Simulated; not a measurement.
# Ge8Li8, PBEsol: a self-consistent calculation at fixed positions

Program: an electronic-structure code (development build), plane waves with its own PAW datasets. The cell is strained, with displaced atoms. It was generated, and needn't be a real material.

## Input

Lengths are in Å, energies in eV and positions fractional. Keys for the starting density, mixing and convergence are left out.

```yaml
crystal:
  lattice:
    - [-0.023474, 0.033739, 5.618504]
    - [4.762099, -4.90717, 2.760962]
    - [4.76914, 4.890736, -2.800588]
  atoms:
    - { symbol: Ge, position: [0.566198, 0.145752, 0.035546] }
    - { symbol: Ge, position: [0.177434, 0.446394, 0.151801] }
    - { symbol: Ge, position: [0.169833, 0.306123, 0.436668] }
    - { symbol: Ge, position: [0.996584, 0.067263, 0.3637] }
    - { symbol: Ge, position: [0.444623, 0.820828, 0.944209] }
    - { symbol: Ge, position: [0.725455, 0.579451, 0.822524] }
    - { symbol: Ge, position: [0.875168, 0.627915, 0.586307] }
    - { symbol: Ge, position: [0.028376, 0.956263, 0.69341] }
    - { symbol: Li, position: [0.991715, 0.233838, 0.969579] }
    - { symbol: Li, position: [0.641843, 0.587627, 0.22614] }
    - { symbol: Li, position: [0.663251, 0.355659, 0.547799] }
    - { symbol: Li, position: [0.550713, 0.935113, 0.282328] }
    - { symbol: Li, position: [0.042355, 0.796184, 0.048324] }
    - { symbol: Li, position: [0.321931, 0.480836, 0.803282] }
    - { symbol: Li, position: [0.290147, 0.691579, 0.431001] }
    - { symbol: Li, position: [0.486782, 0.061059, 0.705018] }
kpoints:
  mp_grid: { grid: [4, 3, 3], shift: [0.5, 0.0, 0.5] }
magnetization:
  spin_polarized: false
scf:
  occupations: { method: methfessel_paxton, width: 0.1233 }
  lower_state_search: "off"
hamiltonian:
  pseudopotentials: { kind: paw }
  xc: pbesol
basis:
  ecutwfc: 420
```

## Result

- Free energy: -35654.1277 eV per cell, -2228.3830 eV per atom (its zero depends on the PAW datasets)
- Energy extrapolated to zero smearing: -35654.1274 eV per cell
- Valence electrons: 136
- k-points at the start of the run: 18
- Spin: not polarised

Electrons near each atom are the smooth valence density's integral over a sphere (radii in Å: Ge 1.40, Li 1.40). The spheres may overlap, only waves up to 11 Å⁻¹ are summed, and the values aren't ionic charges.

| Atom | Electrons |
|---|---|
| Ge 1 | 12.90 |
| Ge 2 | 12.99 |
| Ge 3 | 13.14 |
| Ge 4 | 13.13 |
| Ge 5 | 13.32 |
| Ge 6 | 13.29 |
| Ge 7 | 13.06 |
| Ge 8 | 12.97 |
| Li 9 | 3.00 |
| Li 10 | 2.80 |
| Li 11 | 2.86 |
| Li 12 | 2.80 |
| Li 13 | 2.74 |
| Li 14 | 2.87 |
| Li 15 | 2.76 |
| Li 16 | 2.84 |

Long-wave Fourier components of the smooth valence density, as its integral over the cell times exp(-iG·r), in electrons:

| h k l | d, Å | Re | Im |
|---|---|---|---|
| 0 1 0 | 6.854 | -0.91 | 0.10 |
| 0 0 1 | 6.832 | 2.14 | 5.85 |
| 0 1 -1 | 4.915 | 25.3 | 6.63 |
| 1 0 0 | 4.903 | 14.8 | -2.57 |
| 1 0 -1 | 4.857 | -16.4 | 5.15 |
| 1 1 -1 | 4.853 | -16.2 | -0.72 |
| 1 1 0 | 4.822 | -14.5 | -8.12 |
| 0 1 1 | 4.766 | -22.0 | 5.18 |
| 1 -1 0 | 3.476 | 11.8 | 2.53 |
| 1 0 1 | 3.457 | -50.1 | -1.05 |
| 1 1 -2 | 3.435 | -44.8 | -6.67 |
| 1 -1 -1 | 3.433 | -54.4 | 1.30 |
| 1 2 -1 | 3.428 | 11.7 | -2.22 |
| 0 2 0 | 3.427 | 12.0 | -10.2 |

This state isn't known to be the ground state.
